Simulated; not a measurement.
# WGa15N16, r2SCAN +U: a self-consistent calculation at fixed positions

Program: an electronic-structure code (development build), plane waves with its own PAW datasets. The cell is a crystal's, with a point defect. It was generated, and needn't be a real material.

## Input

Lengths are in Å, energies in eV and positions fractional. Keys for the starting density, mixing and convergence are left out.

```yaml
crystal:
  lattice:
    - [6.32673536, 0.0, 0.0]
    - [-3.16336768, 5.47911354, 0.0]
    - [0.0, 0.0, 10.2176776]
  atoms:
    - { symbol: W, position: [0.166666667, 0.833333333, 0.0], spin: 1.0 }
    - { symbol: Ga, position: [0.166666667, 0.833333333, 0.5] }
    - { symbol: Ga, position: [0.166666667, 0.333333333, 0.0] }
    - { symbol: Ga, position: [0.166666667, 0.333333333, 0.5] }
    - { symbol: Ga, position: [0.666666667, 0.833333333, 0.0] }
    - { symbol: Ga, position: [0.666666667, 0.833333333, 0.5] }
    - { symbol: Ga, position: [0.666666667, 0.333333333, 0.0] }
    - { symbol: Ga, position: [0.666666667, 0.333333333, 0.5] }
    - { symbol: Ga, position: [0.333333333, 0.666666667, 0.25] }
    - { symbol: Ga, position: [0.333333333, 0.666666667, 0.75] }
    - { symbol: Ga, position: [0.333333333, 0.166666667, 0.25] }
    - { symbol: Ga, position: [0.333333333, 0.166666667, 0.75] }
    - { symbol: Ga, position: [0.833333333, 0.666666667, 0.25] }
    - { symbol: Ga, position: [0.833333333, 0.666666667, 0.75] }
    - { symbol: Ga, position: [0.833333333, 0.166666667, 0.25] }
    - { symbol: Ga, position: [0.833333333, 0.166666667, 0.75] }
    - { symbol: "N", position: [0.166666667, 0.833333333, 0.1895] }
    - { symbol: "N", position: [0.166666667, 0.833333333, 0.6895] }
    - { symbol: "N", position: [0.166666667, 0.333333333, 0.1895] }
    - { symbol: "N", position: [0.166666667, 0.333333333, 0.6895] }
    - { symbol: "N", position: [0.666666667, 0.833333333, 0.1895] }
    - { symbol: "N", position: [0.666666667, 0.833333333, 0.6895] }
    - { symbol: "N", position: [0.666666667, 0.333333333, 0.1895] }
    - { symbol: "N", position: [0.666666667, 0.333333333, 0.6895] }
    - { symbol: "N", position: [0.333333333, 0.666666667, 0.4395] }
    - { symbol: "N", position: [0.333333333, 0.666666667, 0.9395] }
    - { symbol: "N", position: [0.333333333, 0.166666667, 0.4395] }
    - { symbol: "N", position: [0.333333333, 0.166666667, 0.9395] }
    - { symbol: "N", position: [0.833333333, 0.666666667, 0.4395] }
    - { symbol: "N", position: [0.833333333, 0.666666667, 0.9395] }
    - { symbol: "N", position: [0.833333333, 0.166666667, 0.4395] }
    - { symbol: "N", position: [0.833333333, 0.166666667, 0.9395] }
kpoints:
  mp_grid: { grid: [4, 4, 2], shift: [0.0, 0.0, 0.0] }
magnetization:
  spin_polarized: true
scf:
  occupations: { method: fermi_dirac }
hamiltonian:
  pseudopotentials: { kind: paw }
  xc: r2scan
  hubbard:
    projectors: all-electron-ortho-atomic
    sites: [{ species: W, l: d, u_eff: 5.56 }]
basis:
  ecutwfc: 500
total_charge: 2
```

## Result

- Free energy: -73444.0601 eV per cell, -2295.1269 eV per atom (its zero depends on the PAW datasets)
- Energy extrapolated to zero smearing: -73444.0598 eV per cell
- Valence electrons: 287
- k-points at the start of the run: 20 (the crystal's symmetry wasn't imposed)
- Spin: collinear

Electrons near each atom are the smooth valence density's integral over a sphere (radii in Å: W 1.40, Ga 1.40, N 1.02). The spheres may overlap, only waves up to 11 Å⁻¹ are summed, and the values aren't ionic charges. The spin moments are the program's own, from other spheres that don't overlap.

| Atom | Electrons | Spin moment, μB |
|---|---|---|
| W 1 | 13.15 | 0.45 |
| Ga 2 | 13.06 | 0.00 |
| Ga 3 | 13.05 | 0.01 |
| Ga 4 | 13.05 | 0.00 |
| Ga 5 | 13.03 | 0.00 |
| Ga 6 | 13.05 | 0.00 |
| Ga 7 | 13.05 | 0.01 |
| Ga 8 | 13.05 | 0.00 |
| Ga 9 | 13.03 | 0.00 |
| Ga 10 | 13.05 | 0.00 |
| Ga 11 | 13.03 | 0.00 |
| Ga 12 | 13.04 | 0.00 |
| Ga 13 | 13.03 | 0.00 |
| Ga 14 | 13.05 | 0.00 |
| Ga 15 | 13.06 | 0.00 |
| Ga 16 | 13.07 | 0.00 |
| N 17 | 5.17 | 0.00 |
| N 18 | 5.06 | 0.00 |
| N 19 | 5.06 | 0.00 |
| N 20 | 5.05 | 0.00 |
| N 21 | 5.06 | 0.00 |
| N 22 | 5.05 | 0.00 |
| N 23 | 5.06 | 0.00 |
| N 24 | 5.05 | 0.00 |
| N 25 | 5.05 | 0.00 |
| N 26 | 5.18 | 0.00 |
| N 27 | 5.05 | 0.00 |
| N 28 | 5.18 | -0.01 |
| N 29 | 5.05 | 0.00 |
| N 30 | 5.18 | 0.00 |
| N 31 | 5.05 | 0.00 |
| N 32 | 5.06 | 0.00 |

Eigenvalues of the Hubbard occupation matrices (spin up; spin down):

- W 1 5d: 0.28 0.37 0.40 0.41 0.98; 0.18 0.22 0.35 0.36 0.38

Long-wave Fourier components of the smooth valence density, as its integral over the cell times exp(-iG·r), in electrons:

| h k l | d, Å | Re | Im |
|---|---|---|---|
| 0 0 1 | 10.218 | 0.28 | -0.01 |
| 1 0 0 | 5.479 | -0.14 | 0.41 |
| 1 -1 0 | 5.479 | 0.14 | 0.41 |
| 0 1 0 | 5.479 | -0.13 | -0.39 |
| 0 0 2 | 5.109 | -0.56 | -0.10 |
| 1 0 1 | 4.829 | -0.21 | 0.59 |
| 1 0 -1 | 4.829 | -0.29 | 0.50 |
| 1 -1 1 | 4.829 | 0.29 | 0.50 |
| 1 -1 -1 | 4.829 | 0.21 | 0.59 |
| 0 1 1 | 4.829 | -0.28 | -0.47 |
| 0 1 -1 | 4.829 | -0.21 | -0.62 |
| 1 0 2 | 3.736 | -0.51 | 1.06 |
| 1 0 -2 | 3.736 | -0.56 | 0.94 |
| 1 -1 2 | 3.736 | 0.56 | 0.94 |

This state isn't known to be the ground state.
